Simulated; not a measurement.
# F6CoCs3, a composed functional: a self-consistent calculation at fixed positions

Program: an electronic-structure code (development build), plane waves with its own PAW datasets. The cell is a known structure type with other elements put in, at an estimated volume. It was generated, and needn't be a real material.

## Input

Lengths are in Å, energies in eV and positions fractional. Keys for the starting density, mixing and convergence are left out.

```yaml
crystal:
  lattice:
    - [0.0, 6.707351, 0.0]
    - [6.707351, 0.0, 0.0]
    - [3.353675, 3.353675, -4.76133]
  atoms:
    - { symbol: F, position: [0.0, 0.29, 0.0] }
    - { symbol: F, position: [0.29, 0.0, 0.0] }
    - { symbol: F, position: [0.0, 0.71, 0.0] }
    - { symbol: F, position: [0.71, 0.0, 0.0] }
    - { symbol: Co, position: [0.0, 0.0, 0.0] }
    - { symbol: F, position: [0.21, 0.21, 0.58] }
    - { symbol: F, position: [0.79, 0.79, 0.42] }
    - { symbol: Cs, position: [0.5, 0.5, 0.0] }
    - { symbol: Cs, position: [0.75, 0.25, 0.5] }
    - { symbol: Cs, position: [0.25, 0.75, 0.5] }
kpoints:
  mp_grid: { grid: [4, 4, 4], shift: [0.0, 0.0, 0.5] }
magnetization:
  spin_polarized: false
scf:
  occupations: { method: fermi_dirac, width: 0.0297 }
  lower_state_search: "off"
hamiltonian:
  pseudopotentials: { kind: paw }
  xc: { exchange: r2scan, correlation: pbesol }
basis:
  ecutwfc: 500
```

## Result

- Free energy: -27100.5566 eV per cell, -2710.0557 eV per atom (its zero depends on the PAW datasets)
- Energy extrapolated to zero smearing: -27100.5566 eV per cell
- Valence electrons: 86
- k-points at the start of the run: 11
- Spin: not polarised

Electrons near each atom are the smooth valence density's integral over a sphere (radii in Å: F 0.96, Co 1.39, Cs 1.40). The spheres may overlap, only waves up to 11 Å⁻¹ are summed, and the values aren't ionic charges.

| Atom | Electrons |
|---|---|
| F 1 | 6.73 |
| F 2 | 6.73 |
| F 3 | 6.73 |
| F 4 | 6.73 |
| Co 5 | 16.87 |
| F 6 | 6.71 |
| F 7 | 6.71 |
| Cs 8 | 6.68 |
| Cs 9 | 6.72 |
| Cs 10 | 6.72 |

Long-wave Fourier components of the smooth valence density, as its integral over the cell times exp(-iG·r), in electrons:

| h k l | d, Å | Re | Im |
|---|---|---|---|
| 0 1 0 | 5.484 | 22.2 | 0.00 |
| 0 1 1 | 5.484 | 22.2 | 0.00 |
| 1 0 0 | 5.484 | 22.2 | 0.00 |
| 1 0 1 | 5.484 | 22.2 | 0.00 |
| 0 0 1 | 4.761 | 23.5 | 0.00 |
| 1 -1 0 | 4.743 | 15.4 | 0.00 |
| 1 1 1 | 4.743 | 15.4 | 0.00 |
| 1 1 0 | 3.360 | 7.84 | 0.00 |
| 1 1 2 | 3.360 | 7.84 | 0.00 |
| 1 -1 1 | 3.360 | 7.84 | 0.00 |
| 1 -1 -1 | 3.360 | 7.84 | 0.00 |
| 0 2 1 | 3.354 | 37.1 | 0.00 |
| 2 0 1 | 3.354 | 37.1 | 0.00 |
| 0 1 2 | 2.869 | 10.0 | 0.00 |

This state isn't known to be the ground state.
